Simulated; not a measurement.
# Tl2Re4Ru4H2BaGa2, PBE: a self-consistent calculation at fixed positions

Program: an electronic-structure code (development build), plane waves with its own PAW datasets. The cell is a stack of two films. It was generated, and needn't be a real material.

## Input

Lengths are in Å, energies in eV and positions fractional. Keys for the starting density, mixing and convergence are left out.

```yaml
crystal:
  lattice:
    - [6.858416, 0.072973, 0.028351]
    - [1.85147, 4.8188, -0.010345]
    - [0.036811, -0.030412, 8.310748]
  atoms:
    - { symbol: Tl, position: [0.881712, 0.137268, 0.079782] }
    - { symbol: Re, position: [0.750399, 0.600928, 0.289962] }
    - { symbol: Re, position: [0.581454, 0.134161, 0.525654] }
    - { symbol: Re, position: [0.351313, 0.235302, 0.120918] }
    - { symbol: Re, position: [0.194347, 0.769407, 0.361526] }
    - { symbol: Tl, position: [0.063938, 0.223489, 0.568578] }
    - { symbol: Ru, position: [0.883892, 0.790552, 0.497266] }
    - { symbol: Ru, position: [0.451808, 0.933979, 0.323019] }
    - { symbol: Ru, position: [0.062195, 0.568157, 0.152702] }
    - { symbol: Ru, position: [0.492346, 0.423056, 0.329203] }
    - { symbol: H, position: [0.55095, 0.259923, 0.767856] }
    - { symbol: H, position: [0.136075, 0.458091, 0.898788] }
    - { symbol: Ba, position: [0.351119, 0.847035, 0.837981] }
    - { symbol: Ga, position: [0.765967, 0.151391, 0.875468] }
    - { symbol: Ga, position: [0.924943, 0.568162, 0.79231] }
kpoints:
  mp_grid: { grid: [3, 4, 2], shift: [0.0, 0.5, 0.5] }
magnetization:
  spin_polarized: false
scf:
  occupations: { method: fermi_dirac }
  lower_state_search: "off"
hamiltonian:
  pseudopotentials: { kind: paw }
  xc: pbe
basis:
  ecutwfc: 420
```

## Result

- Free energy: -103400.5626 eV per cell, -6893.3708 eV per atom (its zero depends on the PAW datasets)
- Energy extrapolated to zero smearing: -103400.4030 eV per cell
- Valence electrons: 188
- k-points at the start of the run: 12
- Spin: not polarised

Electrons near each atom are the smooth valence density's integral over a sphere (radii in Å: Tl 1.40, Re 1.40, Ru 1.40, H 0.66, Ba 1.40, Ga 1.40). The spheres may overlap, only waves up to 11 Å⁻¹ are summed, and the values aren't ionic charges.

| Atom | Electrons |
|---|---|
| Tl 1 | 12.05 |
| Re 2 | 14.50 |
| Re 3 | 14.41 |
| Re 4 | 14.44 |
| Re 5 | 14.48 |
| Tl 6 | 11.49 |
| Ru 7 | 15.89 |
| Ru 8 | 16.59 |
| Ru 9 | 15.99 |
| Ru 10 | 16.54 |
| H 11 | 0.67 |
| H 12 | 0.67 |
| Ba 13 | 7.43 |
| Ga 14 | 13.20 |
| Ga 15 | 12.18 |

Long-wave Fourier components of the smooth valence density, as its integral over the cell times exp(-iG·r), in electrons:

| h k l | d, Å | Re | Im |
|---|---|---|---|
| 0 0 1 | 8.310 | -19.1 | -41.6 |
| 1 0 0 | 6.376 | 6.75 | 9.62 |
| 1 0 1 | 5.085 | -4.55 | 17.3 |
| 1 0 -1 | 5.033 | 27.2 | -22.3 |
| 0 1 0 | 4.799 | -0.15 | -2.31 |
| 1 1 0 | 4.771 | -13.8 | 19.2 |
| 0 1 -1 | 4.169 | -19.0 | -28.8 |
| 0 0 2 | 4.155 | -7.60 | 17.5 |
| 0 1 1 | 4.142 | 3.84 | -6.11 |
| 1 1 1 | 4.139 | 8.86 | 0.05 |
| 1 1 -1 | 4.137 | -0.42 | -4.90 |
| 1 0 2 | 3.498 | 1.11 | -15.7 |
| 1 0 -2 | 3.464 | 19.9 | 28.6 |
| 1 -1 0 | 3.295 | -20.9 | -16.9 |

This state isn't known to be the ground state.
